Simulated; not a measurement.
# Si3N6NaSr4, r2SCAN: a self-consistent calculation at fixed positions

Program: an electronic-structure code (development build), plane waves with its own PAW datasets. The cell is a known structure type with other elements put in, at an estimated volume. It was generated, and needn't be a real material.

## Input

Lengths are in Å, energies in eV and positions fractional. Keys for the starting density, mixing and convergence are left out.

```yaml
crystal:
  lattice:
    - [-3.956868, 3.956868, 3.956868]
    - [3.956868, -3.956868, 3.956868]
    - [3.956868, 3.956868, -3.956868]
  atoms:
    - { symbol: Si, position: [0.0, 0.5, 0.5] }
    - { symbol: Si, position: [0.5, 0.0, 0.5] }
    - { symbol: Si, position: [0.5, 0.5, 0.0] }
    - { symbol: "N", position: [0.0, 0.325, 0.325] }
    - { symbol: "N", position: [0.325, 0.0, 0.325] }
    - { symbol: "N", position: [0.0, 0.675, 0.675] }
    - { symbol: "N", position: [0.675, 0.0, 0.675] }
    - { symbol: "N", position: [0.325, 0.325, 0.0] }
    - { symbol: "N", position: [0.675, 0.675, 0.0] }
    - { symbol: Na, position: [0.0, 0.0, 0.0] }
    - { symbol: Sr, position: [0.5, 0.5, 0.5] }
    - { symbol: Sr, position: [0.5, 0.0, 0.0] }
    - { symbol: Sr, position: [0.0, 0.0, 0.5] }
    - { symbol: Sr, position: [0.0, 0.5, 0.0] }
kpoints:
  mp_grid: { grid: [3, 3, 3], shift: [0.5, 0.5, 0.5] }
magnetization:
  spin_polarized: false
scf:
  occupations: { method: cold, width: 0.0501 }
  lower_state_search: "off"
hamiltonian:
  pseudopotentials: { kind: paw }
  xc: r2scan
basis:
  ecutwfc: 500
```

## Result

- Free energy: -19934.1806 eV per cell, -1423.8700 eV per atom (its zero depends on the PAW datasets)
- Energy extrapolated to zero smearing: -19934.1821 eV per cell
- Valence electrons: 91
- k-points at the start of the run: 4
- Spin: not polarised

Electrons near each atom are the smooth valence density's integral over a sphere (radii in Å: Si 1.40, N 1.02, Na 1.40, Sr 1.40). The spheres may overlap, only waves up to 11 Å⁻¹ are summed, and the values aren't ionic charges.

| Atom | Electrons |
|---|---|
| Si 1 | 7.00 |
| Si 2 | 7.00 |
| Si 3 | 7.00 |
| N 4 | 5.23 |
| N 5 | 5.23 |
| N 6 | 5.23 |
| N 7 | 5.23 |
| N 8 | 5.23 |
| N 9 | 5.23 |
| Na 10 | 8.37 |
| Sr 11 | 7.99 |
| Sr 12 | 7.99 |
| Sr 13 | 7.99 |
| Sr 14 | 7.99 |

Long-wave Fourier components of the smooth valence density, as its integral over the cell times exp(-iG·r), in electrons:

| h k l | d, Å | Re | Im |
|---|---|---|---|
| 0 0 1 | 5.596 | 6.20 | 0.00 |
| 0 1 0 | 5.596 | 6.20 | 0.00 |
| 0 1 -1 | 5.596 | 6.20 | 0.00 |
| 1 0 0 | 5.596 | 6.20 | 0.00 |
| 1 0 -1 | 5.596 | 6.20 | 0.00 |
| 1 -1 0 | 5.596 | 6.20 | 0.00 |
| 1 1 -1 | 3.957 | 0.71 | 0.00 |
| 1 -1 1 | 3.957 | 0.71 | 0.00 |
| 1 -1 -1 | 3.957 | 0.71 | 0.00 |
| 0 1 1 | 3.231 | -5.75 | 0.00 |
| 0 1 -2 | 3.231 | -5.75 | 0.00 |
| 0 2 -1 | 3.231 | -5.75 | 0.00 |
| 1 0 1 | 3.231 | -5.75 | 0.00 |
| 1 0 -2 | 3.231 | -5.75 | 0.00 |

This state isn't known to be the ground state.
